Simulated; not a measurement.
# Ru4Te8, a composed functional: a self-consistent calculation at fixed positions

Program: an electronic-structure code (development build), plane waves with its own PAW datasets. The cell is a crystal's, with a point defect. It was generated, and needn't be a real material.

## Input

Lengths are in Å, energies in eV and positions fractional. Keys for the starting density, mixing and convergence are left out.

```yaml
crystal:
  lattice:
    - [5.265977, 0.163929, -0.039223]
    - [0.168667, 6.39663, 3.731205]
    - [-0.228141, -6.531029, 3.945755]
  atoms:
    - { symbol: Ru, position: [0.989662, 0.99779, 0.986507] }
    - { symbol: Ru, position: [0.993188, 0.505919, 0.506363] }
    - { symbol: Ru, position: [0.494597, 0.500901, 0.994054] }
    - { symbol: Te, position: [0.509661, 0.00391, 0.488783] }
    - { symbol: Te, position: [0.226712, 0.703964, 0.322747] }
    - { symbol: Te, position: [0.227867, 0.196684, 0.819137] }
    - { symbol: Te, position: [0.764434, 0.813612, 0.172629] }
    - { symbol: Te, position: [0.787531, 0.319007, 0.700372] }
    - { symbol: Te, position: [0.711423, 0.314632, 0.186931] }
    - { symbol: Te, position: [0.735694, 0.811416, 0.681809] }
    - { symbol: Ru, position: [0.269062, 0.18518, 0.316392] }
    - { symbol: Te, position: [0.280057, 0.67509, 0.808874] }
kpoints:
  mp_grid: { grid: [4, 3, 3], shift: [0.5, 0.5, 0.0] }
magnetization:
  spin_polarized: false
scf:
  occupations: { method: fermi_dirac }
  lower_state_search: "off"
hamiltonian:
  pseudopotentials: { kind: paw }
  xc:
    exchange: { pbe: { weight: 1.0, kappa: 0.521, mu: 0.2525 } }
    correlation: lda
basis:
  ecutwfc: 420
```

## Result

- Free energy: -80211.0640 eV per cell, -6684.2553 eV per atom (its zero depends on the PAW datasets)
- Energy extrapolated to zero smearing: -80210.9395 eV per cell
- Valence electrons: 192
- k-points at the start of the run: 18
- Spin: not polarised

Electrons near each atom are the smooth valence density's integral over a sphere (radii in Å: Ru 1.40, Te 1.40). The spheres may overlap, only waves up to 11 Å⁻¹ are summed, and the values aren't ionic charges.

| Atom | Electrons |
|---|---|
| Ru 1 | 15.48 |
| Ru 2 | 15.54 |
| Ru 3 | 15.67 |
| Te 4 | 14.73 |
| Te 5 | 14.38 |
| Te 6 | 14.39 |
| Te 7 | 14.38 |
| Te 8 | 14.40 |
| Te 9 | 14.31 |
| Te 10 | 14.53 |
| Ru 11 | 15.10 |
| Te 12 | 14.40 |

Long-wave Fourier components of the smooth valence density, as its integral over the cell times exp(-iG·r), in electrons:

| h k l | d, Å | Re | Im |
|---|---|---|---|
| 0 0 1 | 6.694 | 1.18 | 2.22 |
| 0 1 0 | 6.500 | -1.14 | 0.32 |
| 0 1 -1 | 6.452 | -0.54 | 2.73 |
| 1 0 0 | 5.258 | -0.05 | 1.12 |
| 1 0 -1 | 4.226 | -1.05 | -2.86 |
| 1 1 -1 | 4.204 | 39.6 | 0.23 |
| 1 1 0 | 4.127 | -0.44 | 1.43 |
| 1 -1 0 | 4.050 | 2.36 | 0.47 |
| 1 0 1 | 4.050 | -2.65 | 6.00 |
| 1 -1 1 | 3.959 | 35.4 | 4.14 |
| 0 1 1 | 3.837 | -0.30 | -5.41 |
| 0 1 -2 | 3.807 | -2.68 | 0.27 |
| 0 2 -1 | 3.700 | -0.07 | 0.10 |
| 0 0 2 | 3.347 | -13.7 | 4.44 |

This state isn't known to be the ground state.
